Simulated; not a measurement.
# Cl4Be2, PBE: a self-consistent calculation at fixed positions

Program: an electronic-structure code (development build), plane waves with its own PAW datasets. The cell is a known structure type with other elements put in, at an estimated volume. It was generated, and needn't be a real material.

## Input

Lengths are in Å, energies in eV and positions fractional. Keys for the starting density, mixing and convergence are left out.

```yaml
crystal:
  lattice:
    - [0.0, 0.0, 5.172152]
    - [5.163581, 0.0, 0.0]
    - [2.581791, 4.849053, -2.586076]
  atoms:
    - { symbol: Cl, position: [0.11811, 0.1032, 0.23622] }
    - { symbol: Cl, position: [0.88189, 0.8968, 0.76378] }
    - { symbol: Cl, position: [0.38189, 0.33942, 0.76378] }
    - { symbol: Cl, position: [0.61811, 0.66058, 0.23622] }
    - { symbol: Be, position: [0.25, 0.0, 0.0] }
    - { symbol: Be, position: [0.75, 0.0, 0.0] }
kpoints:
  mp_grid: { grid: [4, 4, 4], shift: [0.0, 0.0, 0.0] }
magnetization:
  spin_polarized: false
scf:
  occupations: { method: cold, width: 0.0413 }
  lower_state_search: "off"
hamiltonian:
  pseudopotentials: { kind: paw }
  xc: pbe
basis:
  ecutwfc: 420
```

## Result

- Free energy: -4511.8948 eV per cell, -751.9825 eV per atom (its zero depends on the PAW datasets)
- Energy extrapolated to zero smearing: -4511.8948 eV per cell
- Valence electrons: 32
- k-points at the start of the run: 18
- Spin: not polarised

Electrons near each atom are the smooth valence density's integral over a sphere (radii in Å: Cl 1.28, Be 1.31). The spheres may overlap, only waves up to 11 Å⁻¹ are summed, and the values aren't ionic charges.

| Atom | Electrons |
|---|---|
| Cl 1 | 6.28 |
| Cl 2 | 6.28 |
| Cl 3 | 6.28 |
| Cl 4 | 6.28 |
| Be 5 | 2.38 |
| Be 6 | 2.38 |

Long-wave Fourier components of the smooth valence density, as its integral over the cell times exp(-iG·r), in electrons:

| h k l | d, Å | Re | Im |
|---|---|---|---|
| 0 0 1 | 4.849 | 4.16 | 0.00 |
| 0 1 1 | 4.558 | 4.81 | 0.00 |
| 0 1 0 | 4.558 | 4.81 | 0.00 |
| 1 1 1 | 2.918 | -13.2 | 0.00 |
| 1 -1 0 | 2.918 | 13.2 | 0.00 |
| 1 -1 -2 | 2.918 | -13.2 | 0.00 |
| 1 1 -1 | 2.918 | 13.2 | 0.00 |
| 0 1 2 | 2.740 | -0.74 | 0.00 |
| 0 1 -1 | 2.740 | -0.74 | 0.00 |
| 2 0 -1 | 2.586 | 10.5 | 0.00 |
| 0 2 1 | 2.582 | -9.40 | 0.00 |
| 0 0 2 | 2.425 | -8.83 | 0.00 |
| 2 0 0 | 2.282 | 0.49 | 0.00 |
| 2 0 -2 | 2.282 | 0.49 | 0.00 |

This state isn't known to be the ground state.
